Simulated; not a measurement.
# C2Ir2Ni, r2SCAN +U: a self-consistent calculation at fixed positions

Program: an electronic-structure code (development build), plane waves with its own PAW datasets. The cell is a known structure type with other elements put in, at an estimated volume. It was generated, and needn't be a real material.

## Input

Lengths are in Å, energies in eV and positions fractional. Keys for the starting density, mixing and convergence are left out.

```yaml
crystal:
  lattice:
    - [0.0, 3.435792, 0.0]
    - [3.435792, 0.0, 0.0]
    - [1.717896, 1.717896, -4.253457]
  atoms:
    - { symbol: C, position: [0.375, 0.375, 0.25] }
    - { symbol: C, position: [0.625, 0.625, 0.75] }
    - { symbol: Ir, position: [0.75, 0.25, 0.5] }
    - { symbol: Ir, position: [0.25, 0.75, 0.5] }
    - { symbol: Ni, position: [0.0, 0.0, 0.0] }
kpoints:
  mp_grid: { grid: [6, 6, 4], shift: [0.5, 0.5, 0.0] }
magnetization:
  spin_polarized: false
scf:
  occupations: { method: cold, width: 0.0104 }
  lower_state_search: "off"
hamiltonian:
  pseudopotentials: { kind: paw }
  xc: r2scan
  hubbard:
    projectors: all-electron-ortho-atomic
    sites:
      - { species: Ir, l: d, u_eff: 1.86 }
      - { species: Ni, l: d, u_eff: 6.68 }
basis:
  ecutwfc: 500
```

## Result

- Free energy: -30233.1686 eV per cell, -6046.6337 eV per atom (its zero depends on the PAW datasets)
- Energy extrapolated to zero smearing: -30233.1686 eV per cell
- Valence electrons: 60
- k-points at the start of the run: 45
- Spin: not polarised

Electrons near each atom are the smooth valence density's integral over a sphere (radii in Å: C 1.06, Ir 1.40, Ni 1.38). The spheres may overlap, only waves up to 11 Å⁻¹ are summed, and the values aren't ionic charges.

| Atom | Electrons |
|---|---|
| C 1 | 4.03 |
| C 2 | 4.03 |
| Ir 3 | 17.40 |
| Ir 4 | 17.40 |
| Ni 5 | 17.68 |

Eigenvalues of the Hubbard occupation matrices (for one spin):

- Ir 3 5d: 0.75 0.76 0.76 0.79 0.87
- Ir 4 5d: 0.75 0.76 0.76 0.79 0.87
- Ni 5 3d: 0.87 0.88 0.95 0.95 0.96

Long-wave Fourier components of the smooth valence density, as its integral over the cell times exp(-iG·r), in electrons:

| h k l | d, Å | Re | Im |
|---|---|---|---|
| 0 0 1 | 4.253 | -10.0 | 0.00 |
| 0 1 0 | 3.186 | 10.8 | 0.00 |
| 0 1 1 | 3.186 | 10.8 | 0.00 |
| 1 0 0 | 3.186 | 10.8 | 0.00 |
| 1 0 1 | 3.186 | 10.8 | 0.00 |
| 1 1 1 | 2.429 | -0.02 | 0.00 |
| 1 -1 0 | 2.429 | -0.02 | 0.00 |
| 0 1 2 | 2.187 | 13.5 | 0.00 |
| 0 1 -1 | 2.187 | 13.5 | 0.00 |
| 1 0 2 | 2.187 | 13.5 | 0.00 |
| 1 0 -1 | 2.187 | 13.5 | 0.00 |
| 0 0 2 | 2.127 | 21.3 | 0.00 |
| 1 1 0 | 2.110 | 23.7 | 0.00 |
| 1 1 2 | 2.110 | 23.7 | 0.00 |

This state isn't known to be the ground state.
